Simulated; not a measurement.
# Na2Ni2C6, r2SCAN: a self-consistent calculation at fixed positions

Program: an electronic-structure code (development build), plane waves with its own PAW datasets. The cell is a known structure type with other elements put in, at an estimated volume. It was generated, and needn't be a real material.

## Input

Lengths are in Å, energies in eV and positions fractional. Keys for the starting density, mixing and convergence are left out.

```yaml
crystal:
  lattice:
    - [2.951292, 0.0, 0.0]
    - [1.475646, -4.801044, 0.0]
    - [0.0, 0.0, -7.015543]
  atoms:
    - { symbol: Na, position: [0.7457, 0.5086, 0.75] }
    - { symbol: Na, position: [0.2543, 0.4914, 0.25] }
    - { symbol: Ni, position: [0.0, 0.0, 0.0] }
    - { symbol: Ni, position: [0.0, 0.0, 0.5] }
    - { symbol: C, position: [0.0842, 0.8316, 0.75] }
    - { symbol: C, position: [0.9158, 0.1684, 0.25] }
    - { symbol: C, position: [0.6278, 0.7444, 0.0563] }
    - { symbol: C, position: [0.3722, 0.2556, 0.5563] }
    - { symbol: C, position: [0.3722, 0.2556, 0.9437] }
    - { symbol: C, position: [0.6278, 0.7444, 0.4437] }
kpoints:
  mp_grid: { grid: [6, 4, 3], shift: [0.0, 0.5, 0.5] }
magnetization:
  spin_polarized: false
scf:
  occupations: { method: fermi_dirac }
  lower_state_search: "off"
hamiltonian:
  pseudopotentials: { kind: paw }
  xc: r2scan
basis:
  ecutwfc: 500
```

## Result

- Free energy: -16154.5686 eV per cell, -1615.4569 eV per atom (its zero depends on the PAW datasets)
- Energy extrapolated to zero smearing: -16154.4709 eV per cell
- Valence electrons: 78
- k-points at the start of the run: 24
- Spin: not polarised

Electrons near each atom are the smooth valence density's integral over a sphere (radii in Å: Na 1.40, Ni 1.38, C 1.06). The spheres may overlap, only waves up to 11 Å⁻¹ are summed, and the values aren't ionic charges.

| Atom | Electrons |
|---|---|
| Na 1 | 9.02 |
| Na 2 | 9.02 |
| Ni 3 | 18.89 |
| Ni 4 | 18.89 |
| C 5 | 3.46 |
| C 6 | 3.46 |
| C 7 | 3.40 |
| C 8 | 3.40 |
| C 9 | 3.40 |
| C 10 | 3.40 |

Long-wave Fourier components of the smooth valence density, as its integral over the cell times exp(-iG·r), in electrons:

| h k l | d, Å | Re | Im |
|---|---|---|---|
| 0 1 0 | 4.801 | 18.7 | 0.00 |
| 0 1 1 | 3.962 | -1.78 | 0.00 |
| 0 1 -1 | 3.962 | 1.78 | 0.00 |
| 0 0 2 | 3.508 | 17.5 | 0.00 |
| 0 1 2 | 2.832 | 37.0 | 0.00 |
| 0 1 -2 | 2.832 | 37.0 | 0.00 |
| 1 0 0 | 2.821 | 23.9 | 0.00 |
| 1 1 0 | 2.821 | 23.9 | 0.00 |
| 1 0 1 | 2.617 | -8.68 | 0.00 |
| 1 0 -1 | 2.617 | 8.68 | 0.00 |
| 1 1 1 | 2.617 | 8.68 | 0.00 |
| 1 1 -1 | 2.617 | -8.68 | 0.00 |
| 0 2 0 | 2.401 | 27.6 | 0.00 |
| 0 2 1 | 2.271 | -1.45 | 0.00 |

This state isn't known to be the ground state.
